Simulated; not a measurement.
# Ge4Tm4Mg2, PBE: a self-consistent calculation at fixed positions

Program: an electronic-structure code (development build), plane waves with its own PAW datasets. The cell is a known structure type with other elements put in, then strained and with its atoms displaced. It was generated, and needn't be a real material.

## Input

Lengths are in Å, energies in eV and positions fractional. Keys for the starting density, mixing and convergence are left out.

```yaml
crystal:
  lattice:
    - [7.299114, 0.000176, -0.007883]
    - [0.000176, 7.306222, 0.004088]
    - [-0.004646, 0.00241, 4.304675]
  atoms:
    - { symbol: Ge, position: [0.369781, 0.870424, 0.033056] }
    - { symbol: Ge, position: [0.105668, 0.397896, 0.001817] }
    - { symbol: Ge, position: [0.631681, 0.121226, 0.02032] }
    - { symbol: Ge, position: [0.88383, 0.600129, 0.969655] }
    - { symbol: Tm, position: [0.206344, 0.665532, 0.483482] }
    - { symbol: Tm, position: [0.327816, 0.192441, 0.427757] }
    - { symbol: Tm, position: [0.805904, 0.298065, 0.544213] }
    - { symbol: Tm, position: [0.669153, 0.833342, 0.536594] }
    - { symbol: Mg, position: [0.023044, 0.017935, 0.984475] }
    - { symbol: Mg, position: [0.479128, 0.488651, 0.035639] }
kpoints:
  mp_grid: { grid: [3, 3, 4], shift: [0.5, 0.0, 0.5] }
magnetization:
  spin_polarized: false
scf:
  occupations: { method: fermi_dirac }
  lower_state_search: "off"
hamiltonian:
  pseudopotentials: { kind: paw }
  xc: pbe
basis:
  ecutwfc: 420
```

## Result

- Free energy: -72678.0344 eV per cell, -7267.8034 eV per atom (its zero depends on the PAW datasets)
- Energy extrapolated to zero smearing: -72677.2582 eV per cell
- Valence electrons: 168
- k-points at the start of the run: 18
- Spin: not polarised

Electrons near each atom are the smooth valence density's integral over a sphere (radii in Å: Ge 1.40, Tm 1.40, Mg 1.40). The spheres may overlap, only waves up to 11 Å⁻¹ are summed, and the values aren't ionic charges.

| Atom | Electrons |
|---|---|
| Ge 1 | 13.09 |
| Ge 2 | 13.26 |
| Ge 3 | 13.11 |
| Ge 4 | 13.14 |
| Tm 5 | 20.93 |
| Tm 6 | 20.90 |
| Tm 7 | 20.91 |
| Tm 8 | 20.86 |
| Mg 9 | 8.90 |
| Mg 10 | 8.95 |

Long-wave Fourier components of the smooth valence density, as its integral over the cell times exp(-iG·r), in electrons:

| h k l | d, Å | Re | Im |
|---|---|---|---|
| 0 1 0 | 7.306 | -1.57 | -4.78 |
| 1 0 0 | 7.299 | -5.04 | -2.51 |
| 1 1 0 | 5.164 | -16.4 | 3.66 |
| 1 -1 0 | 5.164 | -28.5 | 8.93 |
| 0 0 1 | 4.305 | -9.90 | -3.59 |
| 1 0 -1 | 3.711 | 26.2 | -10.8 |
| 0 1 1 | 3.711 | -7.54 | -3.18 |
| 0 1 -1 | 3.707 | 2.80 | 2.53 |
| 1 0 1 | 3.704 | -11.6 | 7.66 |
| 0 2 0 | 3.653 | -23.2 | -2.31 |
| 2 0 0 | 3.650 | -30.1 | 1.87 |
| 1 -1 -1 | 3.310 | 9.74 | -3.11 |
| 1 1 -1 | 3.308 | -3.22 | -8.38 |
| 1 1 1 | 3.305 | 6.41 | -2.41 |

This state isn't known to be the ground state.
